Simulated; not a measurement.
# O6Ba2MoCo, PBE: a self-consistent calculation at fixed positions

Program: an electronic-structure code (development build), plane waves with its own PAW datasets. The cell is strained, with displaced atoms. It was generated, and needn't be a real material.

## Input

Lengths are in Å, energies in eV and positions fractional. Keys for the starting density, mixing and convergence are left out.

```yaml
crystal:
  lattice:
    - [-0.001122, 4.133907, 4.085115]
    - [4.10144, 0.011133, 4.07286]
    - [4.103879, 4.124091, 0.008693]
  atoms:
    - { symbol: O, position: [0.7446, 0.268995, 0.265366] }
    - { symbol: O, position: [0.286769, 0.718147, 0.261134] }
    - { symbol: O, position: [0.258879, 0.76011, 0.736376] }
    - { symbol: O, position: [0.745854, 0.283372, 0.701874] }
    - { symbol: O, position: [0.255781, 0.255781, 0.740941] }
    - { symbol: O, position: [0.752938, 0.757467, 0.244854] }
    - { symbol: Ba, position: [0.271058, 0.248028, 0.26805] }
    - { symbol: Ba, position: [0.699921, 0.744145, 0.768453] }
    - { symbol: Mo, position: [0.508416, 0.482207, 0.487342] }
    - { symbol: Co, position: [0.003914, 0.017821, 0.957906] }
kpoints:
  mp_grid: { grid: [4, 4, 4], shift: [0.0, 0.5, 0.0] }
magnetization:
  spin_polarized: false
scf:
  occupations: { method: fermi_dirac }
  lower_state_search: "off"
hamiltonian:
  pseudopotentials: { kind: paw }
  xc: pbe
basis:
  ecutwfc: 420
```

## Result

- Free energy: -25391.4211 eV per cell, -2539.1421 eV per atom (its zero depends on the PAW datasets)
- Energy extrapolated to zero smearing: -25391.3404 eV per cell
- Valence electrons: 87
- k-points at the start of the run: 32
- Spin: not polarised

Electrons near each atom are the smooth valence density's integral over a sphere (radii in Å: O 0.95, Ba 1.40, Mo 1.40, Co 1.39). The spheres may overlap, only waves up to 11 Å⁻¹ are summed, and the values aren't ionic charges.

| Atom | Electrons |
|---|---|
| O 1 | 5.75 |
| O 2 | 5.71 |
| O 3 | 5.64 |
| O 4 | 5.71 |
| O 5 | 5.69 |
| O 6 | 5.61 |
| Ba 7 | 7.41 |
| Ba 8 | 7.42 |
| Mo 9 | 13.79 |
| Co 10 | 16.58 |

Long-wave Fourier components of the smooth valence density, as its integral over the cell times exp(-iG·r), in electrons:

| h k l | d, Å | Re | Im |
|---|---|---|---|
| 1 0 0 | 4.744 | -0.45 | 0.07 |
| 1 1 1 | 4.742 | 5.24 | 0.64 |
| 0 0 1 | 4.728 | 0.68 | 2.80 |
| 0 1 0 | 4.725 | 1.64 | -2.62 |
| 1 0 1 | 4.123 | 23.8 | 3.76 |
| 0 1 1 | 4.103 | 23.2 | 7.18 |
| 1 1 0 | 4.075 | 23.4 | -4.01 |
| 1 1 2 | 2.909 | 16.5 | 5.71 |
| 1 -1 0 | 2.908 | 17.5 | 0.51 |
| 2 1 1 | 2.906 | 16.6 | 2.66 |
| 1 0 -1 | 2.893 | 16.1 | -4.43 |
| 0 1 -1 | 2.891 | 16.8 | -2.40 |
| 1 2 1 | 2.890 | 16.8 | 4.54 |
| 2 1 2 | 2.486 | 4.97 | 3.26 |

This state isn't known to be the ground state.
